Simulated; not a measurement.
# ScSi2, PBE: a self-consistent calculation at fixed positions

Program: an electronic-structure code (development build), plane waves with its own PAW datasets. The cell is a known structure type with other elements put in, at an estimated volume. It was generated, and needn't be a real material.

## Input

Lengths are in Å, energies in eV and positions fractional. Keys for the starting density, mixing and convergence are left out.

```yaml
crystal:
  lattice:
    - [0.0, 2.75868, 2.75868]
    - [2.75868, 0.0, 2.75868]
    - [2.75868, 2.75868, 0.0]
  atoms:
    - { symbol: Sc, position: [0.0, 0.0, 0.0] }
    - { symbol: Si, position: [0.25, 0.25, 0.25] }
    - { symbol: Si, position: [0.75, 0.75, 0.75] }
kpoints:
  mp_grid: { grid: [6, 6, 6], shift: [0.0, 0.0, 0.0] }
magnetization:
  spin_polarized: false
scf:
  occupations: { method: gaussian, width: 0.0502 }
  lower_state_search: "off"
hamiltonian:
  pseudopotentials: { kind: paw }
  xc: pbe
basis:
  ecutwfc: 420
```

## Result

- Free energy: -3405.0887 eV per cell, -1135.0296 eV per atom (its zero depends on the PAW datasets)
- Energy extrapolated to zero smearing: -3405.0881 eV per cell
- Valence electrons: 19
- k-points at the start of the run: 16
- Spin: not polarised

Electrons near each atom are the smooth valence density's integral over a sphere (radii in Å: Sc 1.40, Si 1.40). The spheres may overlap, only waves up to 11 Å⁻¹ are summed, and the values aren't ionic charges.

| Atom | Electrons |
|---|---|
| Sc 1 | 10.80 |
| Si 2 | 3.81 |
| Si 3 | 3.81 |

Long-wave Fourier components of the smooth valence density, as its integral over the cell times exp(-iG·r), in electrons:

| h k l | d, Å | Re | Im |
|---|---|---|---|
| 0 0 1 | 3.185 | 6.78 | 0.00 |
| 0 1 0 | 3.185 | 6.78 | 0.00 |
| 1 0 0 | 3.185 | 6.78 | 0.00 |
| 1 1 1 | 3.185 | 6.78 | 0.00 |
| 0 1 1 | 2.759 | 4.33 | 0.00 |
| 1 0 1 | 2.759 | 4.33 | 0.00 |
| 1 1 0 | 2.759 | 4.33 | 0.00 |
| 0 1 -1 | 1.951 | 3.91 | 0.00 |
| 1 0 -1 | 1.951 | 3.91 | 0.00 |
| 1 1 2 | 1.951 | 3.91 | 0.00 |
| 1 2 1 | 1.951 | 3.91 | 0.00 |
| 1 -1 0 | 1.951 | 3.91 | 0.00 |
| 2 1 1 | 1.951 | 3.91 | 0.00 |
| 0 1 2 | 1.663 | 2.99 | 0.00 |

This state isn't known to be the ground state.
